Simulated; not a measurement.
# Sb2Na2Be2, PBEsol: a self-consistent calculation at fixed positions

Program: an electronic-structure code (development build), plane waves with its own PAW datasets. The cell is a crystal's, with a point defect. It was generated, and needn't be a real material.

## Input

Lengths are in Å, energies in eV and positions fractional. Keys for the starting density, mixing and convergence are left out.

```yaml
crystal:
  lattice:
    - [4.179317, -0.011273, -0.027145]
    - [-2.099422, 3.601674, 0.032436]
    - [-0.06105, 0.048989, 9.406732]
  atoms:
    - { symbol: Sb, position: [0.329076, 0.670514, 0.270742] }
    - { symbol: Sb, position: [0.66866, 0.297832, 0.788684] }
    - { symbol: Na, position: [0.317109, 0.650175, 0.752514] }
    - { symbol: Be, position: [0.667932, 0.273506, 0.242524] }
    - { symbol: Na, position: [0.004665, 0.975573, 0.997027] }
    - { symbol: Be, position: [0.927477, 0.958169, 0.497154] }
kpoints:
  mp_grid: { grid: [5, 5, 2], shift: [0.5, 0.5, 0.0] }
magnetization:
  spin_polarized: false
scf:
  occupations: { method: cold, width: 0.0733 }
  lower_state_search: "off"
hamiltonian:
  pseudopotentials: { kind: paw }
  xc: pbesol
basis:
  ecutwfc: 420
```

## Result

- Free energy: -15943.4721 eV per cell, -2657.2454 eV per atom (its zero depends on the PAW datasets)
- Energy extrapolated to zero smearing: -15943.4710 eV per cell
- Valence electrons: 52
- k-points at the start of the run: 26
- Spin: not polarised

Electrons near each atom are the smooth valence density's integral over a sphere (radii in Å: Sb 1.40, Na 1.40, Be 1.31). The spheres may overlap, only waves up to 11 Å⁻¹ are summed, and the values aren't ionic charges.

| Atom | Electrons |
|---|---|
| Sb 1 | 13.25 |
| Sb 2 | 13.27 |
| Na 3 | 8.94 |
| Be 4 | 1.83 |
| Na 5 | 8.30 |
| Be 6 | 1.01 |

Long-wave Fourier components of the smooth valence density, as the integral over the cell of the density times exp(-iG·r), in electrons:

| h k l | d, Å | Re | Im |
|---|---|---|---|
| 0 0 1 | 9.406 | 8.65 | 6.76 |
| 0 0 2 | 4.703 | -22.1 | 9.07 |
| 1 -1 0 | 3.622 | -9.16 | 5.63 |
| 1 0 0 | 3.605 | -5.47 | -5.73 |
| 0 1 0 | 3.596 | -4.49 | 5.38 |
| 1 -1 -1 | 3.399 | -3.34 | -0.03 |
| 1 0 -1 | 3.373 | 15.7 | 4.98 |
| 0 1 1 | 3.370 | 17.4 | -4.35 |
| 1 -1 1 | 3.361 | 13.8 | -8.07 |
| 1 0 1 | 3.360 | -3.92 | 0.26 |
| 0 1 -1 | 3.347 | -4.96 | -0.32 |
| 0 0 3 | 3.135 | 3.24 | -4.08 |
| 1 -1 -2 | 2.893 | 19.2 | -4.19 |
| 0 1 2 | 2.871 | 18.4 | -5.90 |

This state isn't known to be the ground state.
